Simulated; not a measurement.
# Si2Cl6, a composed functional: a self-consistent calculation at fixed positions

Program: an electronic-structure code (development build), plane waves with its own PAW datasets. The cell is a known structure type with other elements put in, at an estimated volume. It was generated, and needn't be a real material.

## Input

Lengths are in Å, energies in eV and positions fractional. Keys for the starting density, mixing and convergence are left out.

```yaml
crystal:
  lattice:
    - [6.412403, 0.0, 0.0]
    - [-3.206201, 5.553308, 0.0]
    - [0.0, 0.0, 6.895944]
  atoms:
    - { symbol: Si, position: [0.3333, 0.6667, 0.25] }
    - { symbol: Si, position: [0.6666, 0.3333, 0.75] }
    - { symbol: Cl, position: [0.3333, 0.0, 0.25] }
    - { symbol: Cl, position: [0.3333, 0.3333, 0.75] }
    - { symbol: Cl, position: [0.0, 0.3333, 0.25] }
    - { symbol: Cl, position: [0.6667, 0.0, 0.75] }
    - { symbol: Cl, position: [0.6667, 0.6667, 0.25] }
    - { symbol: Cl, position: [0.0, 0.6667, 0.75] }
kpoints:
  mp_grid: { grid: [2, 2, 2], shift: [0, 0, 0] }
magnetization:
  spin_polarized: false
scf:
  occupations: { method: fermi_dirac }
hamiltonian:
  pseudopotentials: { kind: paw }
  xc:
    exchange: pbe
    correlation: pbe
    exx: { coeff: 0.449, omega: 0.148 }
basis:
  ecutwfc: 420
```

## Result

The hybrid ran on the mesh above. Its free energy and density were then corrected to a 3×3×3 mesh, by adding the change that a PBE run showed between the two meshes.

- Free energy: -7760.1086 eV per cell, -970.0136 eV per atom (its zero depends on the PAW datasets)
- Valence electrons: 50
- k-points at the start of the run: 8
- Spin: not polarised

Electrons near each atom are the smooth valence density's integral over a sphere (radii in Å: Si 1.40, Cl 1.28). The spheres may overlap, only waves up to 11 Å⁻¹ are summed, and the values aren't ionic charges.

| Atom | Electrons |
|---|---|
| Si 1 | 3.40 |
| Si 2 | 3.40 |
| Cl 3 | 6.24 |
| Cl 4 | 6.24 |
| Cl 5 | 6.24 |
| Cl 6 | 6.24 |
| Cl 7 | 6.24 |
| Cl 8 | 6.24 |

Long-wave Fourier components of the smooth valence density, as its integral over the cell times exp(-iG·r), in electrons:

| h k l | d, Å | Re | Im |
|---|---|---|---|
| 0 1 0 | 5.553 | -2.40 | 0.00 |
| 1 0 0 | 5.553 | -2.40 | 0.00 |
| 1 -1 0 | 5.553 | -2.40 | 0.00 |
| 0 1 1 | 4.325 | 3.26 | 0.00 |
| 0 1 -1 | 4.325 | -3.26 | 0.00 |
| 1 0 1 | 4.325 | -3.27 | 0.00 |
| 1 0 -1 | 4.325 | 3.27 | 0.00 |
| 1 -1 1 | 4.325 | 3.27 | 0.00 |
| 1 -1 -1 | 4.325 | -3.27 | 0.00 |
| 0 0 2 | 3.448 | -27.4 | 0.00 |
| 1 1 0 | 3.206 | -9.42 | 0.00 |
| 1 -2 0 | 3.206 | -9.42 | 0.00 |
| 2 -1 0 | 3.206 | -9.42 | 0.00 |
| 0 1 2 | 2.929 | 1.02 | 0.00 |

This state isn't known to be the ground state.
